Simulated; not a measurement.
# Ga4Cl3BeTe4, a composed functional: a self-consistent calculation at fixed positions

Program: an electronic-structure code (development build), plane waves with its own PAW datasets. The cell is a crystal's, with a point defect. It was generated, and needn't be a real material.

## Input

Lengths are in Å, energies in eV and positions fractional. Keys for the starting density, mixing and convergence are left out.

```yaml
crystal:
  lattice:
    - [5.855295, -0.169723, 0.030483]
    - [-0.41955, 14.438073, -0.326518]
    - [0.021263, -0.092136, 3.984296]
  atoms:
    - { symbol: Ga, position: [0.0394, 0.313516, 0.001864] }
    - { symbol: Ga, position: [0.970738, 0.683946, 0.977603] }
    - { symbol: Ga, position: [0.531043, 0.19158, 0.504729] }
    - { symbol: Ga, position: [0.474303, 0.818342, 0.522924] }
    - { symbol: Cl, position: [0.244577, 0.42933, 0.984752] }
    - { symbol: Cl, position: [0.750314, 0.574748, 4.2e-05] }
    - { symbol: Cl, position: [0.756075, 0.06905, 0.495365] }
    - { symbol: Be, position: [0.213286, 0.92732, 0.494022] }
    - { symbol: Te, position: [0.257533, 0.157572, 0.001614] }
    - { symbol: Te, position: [0.75461, 0.846085, 0.981233] }
    - { symbol: Te, position: [0.733456, 0.342108, 0.483659] }
    - { symbol: Te, position: [0.263831, 0.659889, 0.509811] }
kpoints:
  mp_grid: { grid: [3, 2, 5], shift: [0.0, 0.0, 0.0] }
magnetization:
  spin_polarized: false
scf:
  occupations: { method: fermi_dirac }
  lower_state_search: "off"
hamiltonian:
  pseudopotentials: { kind: paw }
  xc: { exchange: { pbe: 0.2, b88: 0.8 }, correlation: lyp }
total_charge: -2
basis:
  ecutwfc: 420
```

## Result

- Free energy: -46467.3203 eV per cell, -3872.2767 eV per atom (its zero depends on the PAW datasets)
- Energy extrapolated to zero smearing: -46467.2393 eV per cell
- Valence electrons: 141
- k-points at the start of the run: 16
- Spin: not polarised

Electrons near each atom are the smooth valence density's integral over a sphere (radii in Å: Ga 1.40, Cl 1.28, Be 1.31, Te 1.40). The spheres may overlap, only waves up to 11 Å⁻¹ are summed, and the values aren't ionic charges.

| Atom | Electrons |
|---|---|
| Ga 1 | 12.50 |
| Ga 2 | 12.54 |
| Ga 3 | 12.38 |
| Ga 4 | 12.34 |
| Cl 5 | 6.42 |
| Cl 6 | 6.43 |
| Cl 7 | 6.25 |
| Be 8 | 1.39 |
| Te 9 | 14.30 |
| Te 10 | 14.26 |
| Te 11 | 14.34 |
| Te 12 | 14.33 |

Long-wave Fourier components of the smooth valence density, as its integral over the cell times exp(-iG·r), in electrons:

| h k l | d, Å | Re | Im |
|---|---|---|---|
| 0 1 0 | 14.409 | -3.99 | -2.32 |
| 0 2 0 | 7.204 | -43.1 | -2.42 |
| 1 0 0 | 5.848 | -2.28 | 4.09 |
| 1 -1 0 | 5.531 | -13.4 | 3.29 |
| 1 1 0 | 5.313 | -18.2 | 5.62 |
| 0 3 0 | 4.803 | 0.09 | -1.17 |
| 1 -2 0 | 4.674 | 28.4 | 3.98 |
| 1 2 0 | 4.417 | -24.0 | 2.79 |
| 0 0 1 | 3.981 | 3.77 | 4.17 |
| 0 1 -1 | 3.883 | 0.73 | 0.86 |
| 1 -3 0 | 3.821 | 40.2 | 2.05 |
| 0 1 1 | 3.793 | -9.31 | 2.00 |
| 1 3 0 | 3.611 | 29.9 | -0.42 |
| 0 4 0 | 3.602 | -34.4 | -2.54 |

This state isn't known to be the ground state.
